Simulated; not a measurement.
# PdO, PBE: a self-consistent calculation at fixed positions

Program: an electronic-structure code (development build), plane waves with its own PAW datasets. The cell is a known structure type with other elements put in, then strained and with its atoms displaced. It was generated, and needn't be a real material.

## Input

Lengths are in Å, energies in eV and positions fractional. Keys for the starting density, mixing and convergence are left out.

```yaml
crystal:
  lattice:
    - [-0.097439, 2.1844, 2.141692]
    - [2.068358, -0.010516, 2.054769]
    - [2.134753, 2.163872, -0.076911]
  atoms:
    - { symbol: Pd, position: [0.030425, 0.016995, 0.03954] }
    - { symbol: O, position: [0.541263, 0.486974, 0.480665] }
kpoints:
  mp_grid: { grid: [7, 7, 7], shift: [0.0, 0.5, 0.5] }
magnetization:
  spin_polarized: false
scf:
  occupations: { method: fermi_dirac }
  lower_state_search: "off"
hamiltonian:
  pseudopotentials: { kind: paw }
  xc: pbe
basis:
  ecutwfc: 420
```

## Result

- Free energy: -7537.1715 eV per cell, -3768.5858 eV per atom (its zero depends on the PAW datasets)
- Energy extrapolated to zero smearing: -7537.1470 eV per cell
- Valence electrons: 24
- k-points at the start of the run: 172
- Spin: not polarised

Electrons near each atom are the smooth valence density's integral over a sphere (radii in Å: Pd 1.40, O 0.95). The spheres may overlap, only waves up to 11 Å⁻¹ are summed, and the values aren't ionic charges.

| Atom | Electrons |
|---|---|
| Pd 1 | 17.61 |
| O 2 | 5.68 |

Long-wave Fourier components of the smooth valence density, as the integral over the cell of the density times exp(-iG·r), in electrons:

| h k l | d, Å | Re | Im |
|---|---|---|---|
| 1 0 0 | 2.567 | 6.18 | -0.93 |
| 0 0 1 | 2.536 | 5.86 | -2.93 |
| 0 1 0 | 2.431 | 5.81 | -1.33 |
| 1 1 1 | 2.416 | 4.42 | -4.72 |
| 1 0 1 | 2.179 | 10.9 | -4.03 |
| 0 1 1 | 2.145 | 10.9 | -2.23 |
| 1 1 0 | 2.132 | 11.0 | -2.96 |
| 1 0 -1 | 1.573 | 6.65 | -0.47 |
| 1 -1 0 | 1.540 | 6.34 | -1.02 |
| 2 1 1 | 1.527 | 5.05 | -3.56 |
| 0 1 -1 | 1.521 | 6.20 | 0.55 |
| 1 1 2 | 1.518 | 4.90 | -3.01 |
| 1 2 1 | 1.458 | 4.81 | -2.36 |
| 1 -1 -1 | 1.329 | 1.76 | 1.07 |

This state isn't known to be the ground state.
